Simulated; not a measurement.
# Ce3Sb, PBE +U: a self-consistent calculation at fixed positions

Program: an electronic-structure code (development build), plane waves with its own PAW datasets. The cell is a known structure type with other elements put in, at an estimated volume. It was generated, and needn't be a real material.

## Input

Lengths are in Å, energies in eV and positions fractional. Keys for the starting density, mixing and convergence are left out.

```yaml
crystal:
  lattice:
    - [4.950134, 0.0, 0.0]
    - [0.0, 4.950134, 0.0]
    - [0.0, 0.0, 4.950134]
  atoms:
    - { symbol: Ce, position: [0.0, 0.5, 0.5] }
    - { symbol: Ce, position: [0.5, 0.0, 0.5] }
    - { symbol: Ce, position: [0.5, 0.5, 0.0] }
    - { symbol: Sb, position: [0.0, 0.0, 0.0] }
kpoints:
  mp_grid: { grid: [4, 4, 4], shift: [0.0, 0.0, 0.0] }
magnetization:
  spin_polarized: false
scf:
  occupations: { method: gaussian, width: 0.1561 }
hamiltonian:
  pseudopotentials: { kind: paw }
  xc: pbe
  hubbard:
    projectors: all-electron-ortho-atomic
    sites: [{ species: Ce, l: f, u_eff: 5.8 }]
basis:
  ecutwfc: 420
```

## Result

- Free energy: -26206.8446 eV per cell, -6551.7112 eV per atom (its zero depends on the PAW datasets)
- Energy extrapolated to zero smearing: -26206.7867 eV per cell
- Valence electrons: 51
- k-points at the start of the run: 10
- Spin: not polarised

Electrons near each atom are the smooth valence density's integral over a sphere (radii in Å: Ce 1.40, Sb 1.40). The spheres may overlap, only waves up to 11 Å⁻¹ are summed, and the values aren't ionic charges.

| Atom | Electrons |
|---|---|
| Ce 1 | 9.37 |
| Ce 2 | 9.37 |
| Ce 3 | 9.37 |
| Sb 4 | 13.13 |

Eigenvalues of the Hubbard occupation matrices (for one spin):

- Ce 1 4f: 0.00 0.01 0.01 0.01 0.01 0.01 0.41
- Ce 2 4f: 0.00 0.01 0.01 0.01 0.01 0.01 0.41
- Ce 3 4f: 0.00 0.01 0.01 0.01 0.01 0.01 0.41

Long-wave Fourier components of the smooth valence density, as its integral over the cell times exp(-iG·r), in electrons:

| h k l | d, Å | Re | Im |
|---|---|---|---|
| 0 0 1 | 4.950 | 3.88 | 0.00 |
| 0 1 0 | 4.950 | 3.88 | 0.00 |
| 1 0 0 | 4.950 | 3.88 | 0.00 |
| 0 1 1 | 3.500 | 4.39 | 0.00 |
| 0 1 -1 | 3.500 | 4.39 | 0.00 |
| 1 0 1 | 3.500 | 4.39 | 0.00 |
| 1 0 -1 | 3.500 | 4.39 | 0.00 |
| 1 1 0 | 3.500 | 4.39 | 0.00 |
| 1 -1 0 | 3.500 | 4.39 | 0.00 |
| 1 1 1 | 2.858 | 20.8 | 0.00 |
| 1 1 -1 | 2.858 | 20.8 | 0.00 |
| 1 -1 1 | 2.858 | 20.8 | 0.00 |
| 1 -1 -1 | 2.858 | 20.8 | 0.00 |
| 0 0 2 | 2.475 | 16.3 | 0.00 |

This state isn't known to be the ground state.
